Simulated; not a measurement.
# Mn2Rh2, PBE: a self-consistent calculation at fixed positions

Program: an electronic-structure code (development build), plane waves with its own PAW datasets. The cell is strained, with displaced atoms. It was generated, and needn't be a real material.

## Input

Lengths are in Å, energies in eV and positions fractional. Keys for the starting density, mixing and convergence are left out.

```yaml
crystal:
  lattice:
    - [3.806633, 0.010265, 0.028812]
    - [0.010265, 3.911671, 0.00919]
    - [0.026099, 0.008324, 3.413195]
  atoms:
    - { symbol: Mn, position: [0.496227, 0.491943, 0.99951] }
    - { symbol: Rh, position: [0.002712, 0.493699, 0.496491] }
    - { symbol: Rh, position: [0.506421, 0.999552, 0.521309] }
    - { symbol: Mn, position: [0.002142, 0.004888, 0.011651] }
kpoints:
  mp_grid: { grid: [5, 5, 5], shift: [0.5, 0.0, 0.0] }
magnetization:
  spin_polarized: false
scf:
  occupations: { method: fermi_dirac }
  lower_state_search: "off"
hamiltonian:
  pseudopotentials: { kind: paw }
  xc: pbe
basis:
  ecutwfc: 420
```

## Result

- Free energy: -20603.0918 eV per cell, -5150.7729 eV per atom (its zero depends on the PAW datasets)
- Energy extrapolated to zero smearing: -20602.9739 eV per cell
- Valence electrons: 64
- k-points at the start of the run: 63
- Spin: not polarised

Electrons near each atom are the smooth valence density's integral over a sphere (radii in Å: Mn 1.40, Rh 1.40). The spheres may overlap, only waves up to 11 Å⁻¹ are summed, and the values aren't ionic charges.

| Atom | Electrons |
|---|---|
| Mn 1 | 14.89 |
| Rh 2 | 16.54 |
| Rh 3 | 16.54 |
| Mn 4 | 14.89 |

Long-wave Fourier components of the smooth valence density, as its integral over the cell times exp(-iG·r), in electrons:

| h k l | d, Å | Re | Im |
|---|---|---|---|
| 0 1 0 | 3.912 | 0.02 | -1.45 |
| 1 0 0 | 3.806 | 0.01 | -0.15 |
| 0 0 1 | 3.413 | -1.05 | 0.53 |
| 1 1 0 | 2.735 | -0.12 | 0.45 |
| 1 -1 0 | 2.721 | -0.04 | 0.89 |
| 0 1 1 | 2.578 | 0.03 | 0.30 |
| 0 1 -1 | 2.566 | 0.09 | -1.15 |
| 1 0 1 | 2.560 | -0.17 | -2.70 |
| 1 0 -1 | 2.522 | -0.05 | 1.56 |
| 1 1 1 | 2.149 | 30.5 | -1.24 |
| 1 -1 1 | 2.135 | 30.3 | -2.17 |
| 1 -1 -1 | 2.120 | 30.1 | 0.56 |
| 1 1 -1 | 2.120 | 30.1 | 1.49 |
| 0 2 0 | 1.956 | 27.2 | 0.83 |

This state isn't known to be the ground state.
